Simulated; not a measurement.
# Si2Ti6B, PBE: a self-consistent calculation at fixed positions

Program: an electronic-structure code (development build), plane waves with its own PAW datasets. The cell is a slab in vacuum. It was generated, and needn't be a real material.

## Input

Lengths are in Å, energies in eV and positions fractional. Keys for the starting density, mixing and convergence are left out.

```yaml
crystal:
  lattice:
    - [6.475092, 0.0, 0.0]
    - [3.213039, 7.052269, 0.0]
    - [0.0, 0.0, 19.90446097]
  atoms:
    - { symbol: Si, position: [0.421541, 0.14076, 0.57296005] }
    - { symbol: Si, position: [0.67036, 0.639474, 0.46939566] }
    - { symbol: Ti, position: [0.504761, 0.458506, 0.53841317], spin: 1.0 }
    - { symbol: Ti, position: [0.064571, 0.296355, 0.49943352], spin: 1.0 }
    - { symbol: Ti, position: [0.568599, 0.010496, 0.42703995], spin: 1.0 }
    - { symbol: Ti, position: [0.844879, 0.030928, 0.54578956], spin: 1.0 }
    - { symbol: Ti, position: [0.025489, 0.62869, 0.46463898], spin: 1.0 }
    - { symbol: Ti, position: [0.303075, 0.833969, 0.51388362], spin: 1.0 }
    - { symbol: B, position: [0.964196, 0.028502, 0.4483263] }
kpoints:
  mp_grid: { grid: [3, 3, 1], shift: [0.5, 0.5, 0.0] }
magnetization:
  spin_polarized: true
scf:
  occupations: { method: cold, width: 0.1205 }
hamiltonian:
  pseudopotentials: { kind: paw }
  xc: pbe
efield:
  axis: 3
  dipole_correction: true
basis:
  ecutwfc: 420
```

## Result

- Free energy: -16414.3922 eV per cell, -1823.8214 eV per atom (its zero depends on the PAW datasets)
- Energy extrapolated to zero smearing: -16414.3983 eV per cell
- Valence electrons: 83
- k-points at the start of the run: 5
- Spin: collinear
- Total spin moment of the cell: about 7.0 μB

Electrons near each atom are the smooth valence density's integral over a sphere (radii in Å: Si 1.40, Ti 1.40, B 1.15). The spheres may overlap, only waves up to 11 Å⁻¹ are summed, and the values aren't ionic charges. The spin moments are the program's own, from other spheres that don't overlap.

| Atom | Electrons | Spin moment, μB |
|---|---|---|
| Si 1 | 3.14 | -0.03 |
| Si 2 | 3.56 | -0.03 |
| Ti 3 | 10.64 | 1.05 |
| Ti 4 | 10.67 | 0.84 |
| Ti 5 | 10.48 | 1.26 |
| Ti 6 | 10.83 | -0.06 |
| Ti 7 | 10.81 | 0.92 |
| Ti 8 | 10.82 | 0.61 |
| B 9 | 2.48 | -0.11 |

Long-wave Fourier components of the smooth valence density, as its integral over the cell times exp(-iG·r), in electrons:

| h k l | d, Å | Re | Im |
|---|---|---|---|
| 0 0 1 | 19.904 | -78.7 | -0.60 |
| 0 0 2 | 9.952 | 67.0 | 0.75 |
| 0 1 0 | 7.052 | 8.30 | 0.75 |
| 0 1 1 | 6.647 | -3.67 | -2.58 |
| 0 1 -1 | 6.647 | -10.0 | 0.60 |
| 0 0 3 | 6.635 | -51.1 | -0.11 |
| 1 0 0 | 5.892 | 1.02 | -0.55 |
| 1 1 0 | 5.877 | 1.32 | 5.53 |
| 0 1 2 | 5.754 | -2.67 | 4.12 |
| 0 1 -2 | 5.754 | 8.73 | -1.00 |
| 1 0 1 | 5.650 | -0.73 | 0.19 |
| 1 0 -1 | 5.650 | -3.11 | 2.19 |
| 1 1 1 | 5.636 | -1.00 | 3.63 |
| 1 1 -1 | 5.636 | -2.86 | -12.6 |

This state isn't known to be the ground state.
